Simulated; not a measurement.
# Ge2Pd2Y2, r2SCAN: a self-consistent calculation at fixed positions

Program: an electronic-structure code (development build), plane waves with its own PAW datasets. The cell is a known structure type with other elements put in, then strained and with its atoms displaced. It was generated, and needn't be a real material.

## Input

Lengths are in Å, energies in eV and positions fractional. Keys for the starting density, mixing and convergence are left out.

```yaml
crystal:
  lattice:
    - [2.389141, 3.841571, 0.096294]
    - [-2.134523, 3.694568, 0.027535]
    - [0.113953, 0.118484, 7.406294]
  atoms:
    - { symbol: Ge, position: [0.34596, 0.308514, 0.838643] }
    - { symbol: Ge, position: [0.6509, 0.6816, 0.336847] }
    - { symbol: Pd, position: [0.334138, 0.291926, 0.238577] }
    - { symbol: Pd, position: [0.713843, 0.624002, 0.761207] }
    - { symbol: "Y", position: [0.012946, 0.974507, 0.025709] }
    - { symbol: "Y", position: [0.984854, 0.030007, 0.534203] }
kpoints:
  mp_grid: { grid: [5, 5, 3], shift: [0.0, 0.5, 0.0] }
magnetization:
  spin_polarized: false
scf:
  occupations: { method: fermi_dirac }
  lower_state_search: "off"
hamiltonian:
  pseudopotentials: { kind: paw }
  xc: r2scan
basis:
  ecutwfc: 500
```

## Result

- Free energy: -30302.1430 eV per cell, -5050.3572 eV per atom (its zero depends on the PAW datasets)
- Energy extrapolated to zero smearing: -30302.0810 eV per cell
- Valence electrons: 86
- k-points at the start of the run: 38
- Spin: not polarised

Electrons near each atom are the smooth valence density's integral over a sphere (radii in Å: Ge 1.40, Pd 1.40, Y 1.40). The spheres may overlap, only waves up to 11 Å⁻¹ are summed, and the values aren't ionic charges.

| Atom | Electrons |
|---|---|
| Ge 1 | 13.06 |
| Ge 2 | 13.03 |
| Pd 3 | 17.37 |
| Pd 4 | 17.43 |
| Y 5 | 8.83 |
| Y 6 | 8.81 |

Long-wave Fourier components of the smooth valence density, as its integral over the cell times exp(-iG·r), in electrons:

| h k l | d, Å | Re | Im |
|---|---|---|---|
| 0 0 1 | 7.401 | 2.60 | 0.41 |
| 1 0 0 | 3.988 | -9.36 | 1.53 |
| 0 1 0 | 3.764 | -8.81 | -4.06 |
| 1 1 0 | 3.761 | -15.2 | -2.49 |
| 0 0 2 | 3.700 | -24.4 | 14.6 |
| 1 0 1 | 3.574 | -10.2 | -5.96 |
| 1 0 -1 | 3.451 | 8.75 | -14.1 |
| 1 1 1 | 3.395 | 3.66 | 12.1 |
| 0 1 -1 | 3.367 | 4.07 | -3.31 |
| 0 1 1 | 3.343 | -4.99 | -13.1 |
| 1 1 -1 | 3.312 | -6.45 | 8.01 |
| 1 0 2 | 2.771 | 18.8 | -13.8 |
| 1 1 2 | 2.679 | 28.0 | -9.81 |
| 1 0 -2 | 2.658 | 22.9 | 10.8 |

This state isn't known to be the ground state.
